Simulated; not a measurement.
# Ti6Ge2C4, a composed functional: a self-consistent calculation at fixed positions

Program: an electronic-structure code (development build), plane waves with its own PAW datasets. The cell is a known structure type with other elements put in, then strained and with its atoms displaced. It was generated, and needn't be a real material.

## Input

Lengths are in Å, energies in eV and positions fractional. Keys for the starting density, mixing and convergence are left out.

```yaml
crystal:
  lattice:
    - [1.569085, 2.70461, 0.005735]
    - [-1.552517, 2.695044, 0.003515]
    - [0.012793, 0.030782, 18.008087]
  atoms:
    - { symbol: Ti, position: [0.975633, 0.019932, 0.996273] }
    - { symbol: Ti, position: [0.004765, 0.99879, 0.510553] }
    - { symbol: Ti, position: [0.69467, 0.613025, 0.136668] }
    - { symbol: Ti, position: [0.277061, 0.396007, 0.635914] }
    - { symbol: Ti, position: [0.644773, 0.620395, 0.369409] }
    - { symbol: Ti, position: [0.313609, 0.332207, 0.866077] }
    - { symbol: Ge, position: [0.016192, 0.997916, 0.253598] }
    - { symbol: Ge, position: [0.018558, 0.978032, 0.749554] }
    - { symbol: C, position: [0.347775, 0.320224, 0.066259] }
    - { symbol: C, position: [0.667051, 0.662535, 0.564801] }
    - { symbol: C, position: [0.375656, 0.329032, 0.430751] }
    - { symbol: C, position: [0.66227, 0.675066, 0.932873] }
kpoints:
  mp_grid: { grid: [7, 7, 1], shift: [0.5, 0.5, 0.0] }
magnetization:
  spin_polarized: false
scf:
  occupations: { method: fermi_dirac }
  lower_state_search: "off"
hamiltonian:
  pseudopotentials: { kind: paw }
  xc: { exchange: { b88: 0.27, pbe: 0.73 }, correlation: pbesol }
basis:
  ecutwfc: 420
```

## Result

- Free energy: -24653.0951 eV per cell, -2054.4246 eV per atom (its zero depends on the PAW datasets)
- Energy extrapolated to zero smearing: -24653.0392 eV per cell
- Valence electrons: 116
- k-points at the start of the run: 25
- Spin: not polarised

Electrons near each atom are the smooth valence density's integral over a sphere (radii in Å: Ti 1.40, Ge 1.40, C 1.06). The spheres may overlap, only waves up to 11 Å⁻¹ are summed, and the values aren't ionic charges.

| Atom | Electrons |
|---|---|
| Ti 1 | 11.55 |
| Ti 2 | 11.61 |
| Ti 3 | 11.09 |
| Ti 4 | 11.22 |
| Ti 5 | 11.40 |
| Ti 6 | 11.19 |
| Ge 7 | 13.09 |
| Ge 8 | 13.11 |
| C 9 | 3.86 |
| C 10 | 4.04 |
| C 11 | 3.91 |
| C 12 | 3.96 |

Long-wave Fourier components of the smooth valence density, as its integral over the cell times exp(-iG·r), in electrons:

| h k l | d, Å | Re | Im |
|---|---|---|---|
| 0 0 1 | 18.008 | -0.55 | 1.11 |
| 0 0 2 | 9.004 | 0.68 | -0.14 |
| 0 0 3 | 6.003 | 0.72 | 2.30 |
| 0 0 4 | 4.502 | 3.71 | -0.70 |
| 0 0 5 | 3.602 | 0.02 | 3.55 |
| 0 0 6 | 3.001 | -3.31 | -1.83 |
| 1 0 0 | 2.710 | 16.4 | -1.90 |
| 1 1 0 | 2.700 | 17.6 | -2.07 |
| 0 1 0 | 2.695 | 8.85 | -0.39 |
| 1 0 1 | 2.681 | 15.6 | 4.48 |
| 1 0 -1 | 2.678 | -15.1 | -1.09 |
| 1 1 1 | 2.671 | -18.2 | -2.32 |
| 1 1 -1 | 2.669 | 13.2 | 3.01 |
| 0 1 1 | 2.666 | 10.9 | -0.98 |

This state isn't known to be the ground state.
